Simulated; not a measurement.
# Br3NLi5, a composed functional: a self-consistent calculation at fixed positions

Program: an electronic-structure code (development build), plane waves with its own PAW datasets. The cell is a crystal's, with a point defect. It was generated, and needn't be a real material.

## Input

Lengths are in Å, energies in eV and positions fractional. Keys for the starting density, mixing and convergence are left out.

```yaml
crystal:
  lattice:
    - [-0.068389, 4.498813, 4.390868]
    - [4.414432, 0.01779, 4.304688]
    - [4.468794, 4.466997, -0.036573]
  atoms:
    - { symbol: Br, position: [0.988454, 0.000988, 0.007546] }
    - { symbol: Br, position: [0.728836, 0.765795, 0.758437] }
    - { symbol: Br, position: [0.257681, 0.24984, 0.241209] }
    - { symbol: "N", position: [0.506647, 0.502248, 0.505358] }
    - { symbol: Li, position: [0.31215, 0.681618, 0.324811] }
    - { symbol: Li, position: [0.323421, 0.664795, 0.684285] }
    - { symbol: Li, position: [0.670898, 0.313251, 0.323978] }
    - { symbol: Li, position: [0.310771, 0.325415, 0.696989] }
    - { symbol: Li, position: [0.686373, 0.685661, 0.31532] }
kpoints:
  mp_grid: { grid: [2, 2, 2], shift: [0, 0, 0] }
magnetization:
  spin_polarized: false
scf:
  occupations: { method: fermi_dirac }
hamiltonian:
  pseudopotentials: { kind: paw }
  xc: { preset: r2scan0, exx: 0.267 }
basis:
  ecutwfc: 500
```

## Result

The hybrid ran on the mesh above. Its free energy and density were then corrected to a 4×4×4 mesh, by adding the change that an r2SCAN run showed between the two meshes.

- Free energy: -9791.9538 eV per cell, -1087.9949 eV per atom (its zero depends on the PAW datasets)
- Valence electrons: 41
- k-points at the start of the run: 8
- Spin: not polarised

Electrons near each atom are the smooth valence density's integral over a sphere (radii in Å: Br 1.40, N 1.02, Li 1.40). The spheres may overlap, only waves up to 11 Å⁻¹ are summed, and the values aren't ionic charges.

| Atom | Electrons |
|---|---|
| Br 1 | 6.11 |
| Br 2 | 6.04 |
| Br 3 | 6.04 |
| N 4 | 5.11 |
| Li 5 | 3.44 |
| Li 6 | 4.08 |
| Li 7 | 3.58 |
| Li 8 | 3.71 |
| Li 9 | 3.86 |

Long-wave Fourier components of the smooth valence density, as its integral over the cell times exp(-iG·r), in electrons:

| h k l | d, Å | Re | Im |
|---|---|---|---|
| 1 0 0 | 5.197 | -5.24 | -1.59 |
| 0 0 1 | 5.147 | -3.61 | -2.01 |
| 1 1 1 | 5.090 | -4.52 | -1.50 |
| 0 1 0 | 5.062 | -3.96 | 2.00 |
| 0 1 1 | 4.474 | 3.82 | -0.55 |
| 1 0 1 | 4.474 | 7.18 | 0.86 |
| 1 1 0 | 4.365 | 3.54 | 0.64 |
| 1 0 -1 | 3.169 | 10.2 | 0.54 |
| 1 -1 0 | 3.168 | 13.7 | 2.42 |
| 1 1 2 | 3.159 | 13.5 | 0.43 |
| 2 1 1 | 3.142 | 13.2 | 1.85 |
| 0 1 -1 | 3.107 | 13.1 | -1.25 |
| 1 2 1 | 3.082 | 10.1 | -0.76 |
| 1 -1 -1 | 2.718 | 1.57 | -1.53 |

This state isn't known to be the ground state.
